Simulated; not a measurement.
# BrI2NLi6, Hartree-Fock: a self-consistent calculation at fixed positions

Program: an electronic-structure code (development build), plane waves with its own PAW datasets. The cell is strained, with displaced atoms. It was generated, and needn't be a real material.

## Input

Lengths are in Å, energies in eV and positions fractional. Keys for the starting density, mixing and convergence are left out.

```yaml
crystal:
  lattice:
    - [-0.208698, 4.469283, 4.724381]
    - [4.393826, -0.063093, 4.578776]
    - [4.472787, 4.402638, -0.142054]
  atoms:
    - { symbol: Br, position: [0.990406, 0.985225, 0.992389] }
    - { symbol: I, position: [0.757894, 0.685201, 0.789008] }
    - { symbol: I, position: [0.277838, 0.232057, 0.253838] }
    - { symbol: "N", position: [0.539225, 0.469845, 0.490793] }
    - { symbol: Li, position: [0.694575, 0.272284, 0.715] }
    - { symbol: Li, position: [0.701939, 0.27929, 0.341334] }
    - { symbol: Li, position: [0.303118, 0.728025, 0.343677] }
    - { symbol: Li, position: [0.362254, 0.675423, 0.659474] }
    - { symbol: Li, position: [0.679166, 0.714875, 0.299323] }
    - { symbol: Li, position: [0.307321, 0.309419, 0.678237] }
kpoints:
  mp_grid: { grid: [2, 2, 2], shift: [0, 0, 0] }
magnetization:
  spin_polarized: false
scf:
  occupations: { method: fermi_dirac }
hamiltonian:
  pseudopotentials: { kind: paw }
  xc: hf
basis:
  ecutwfc: 420
```

## Result

The hybrid ran on the mesh above. Its free energy and density were then corrected to a 4×4×4 mesh, by adding the change that a PBE run showed between the two meshes.

- Free energy: -19249.4685 eV per cell, -1924.9468 eV per atom (its zero depends on the PAW datasets)
- Valence electrons: 64
- k-points at the start of the run: 8
- Spin: not polarised

Electrons near each atom are the smooth valence density's integral over a sphere (radii in Å: Br 1.40, I 1.40, N 1.02, Li 1.40). The spheres may overlap, only waves up to 11 Å⁻¹ are summed, and the values aren't ionic charges.

| Atom | Electrons |
|---|---|
| Br 1 | 6.19 |
| I 2 | 15.16 |
| I 3 | 15.16 |
| N 4 | 5.22 |
| Li 5 | 3.53 |
| Li 6 | 4.05 |
| Li 7 | 3.25 |
| Li 8 | 3.59 |
| Li 9 | 3.15 |
| Li 10 | 3.01 |

Long-wave Fourier components of the smooth valence density, as its integral over the cell times exp(-iG·r), in electrons:

| h k l | d, Å | Re | Im |
|---|---|---|---|
| 1 0 0 | 5.439 | -6.94 | 2.22 |
| 0 0 1 | 5.330 | -2.62 | -0.22 |
| 0 1 0 | 5.221 | -7.14 | -1.63 |
| 1 1 1 | 5.121 | -2.87 | 1.64 |
| 1 1 0 | 4.716 | -11.0 | -3.56 |
| 0 1 1 | 4.530 | -10.9 | -2.64 |
| 1 0 1 | 4.466 | -10.5 | 6.25 |
| 1 0 -1 | 3.373 | 29.0 | 0.43 |
| 0 1 -1 | 3.244 | 24.4 | 9.15 |
| 2 1 1 | 3.242 | 27.2 | -3.07 |
| 1 -1 0 | 3.227 | 25.1 | -8.37 |
| 1 2 1 | 3.170 | 24.4 | 6.59 |
| 1 1 2 | 3.135 | 27.7 | -0.29 |
| 2 1 0 | 2.876 | 3.40 | 2.44 |

This state isn't known to be the ground state.
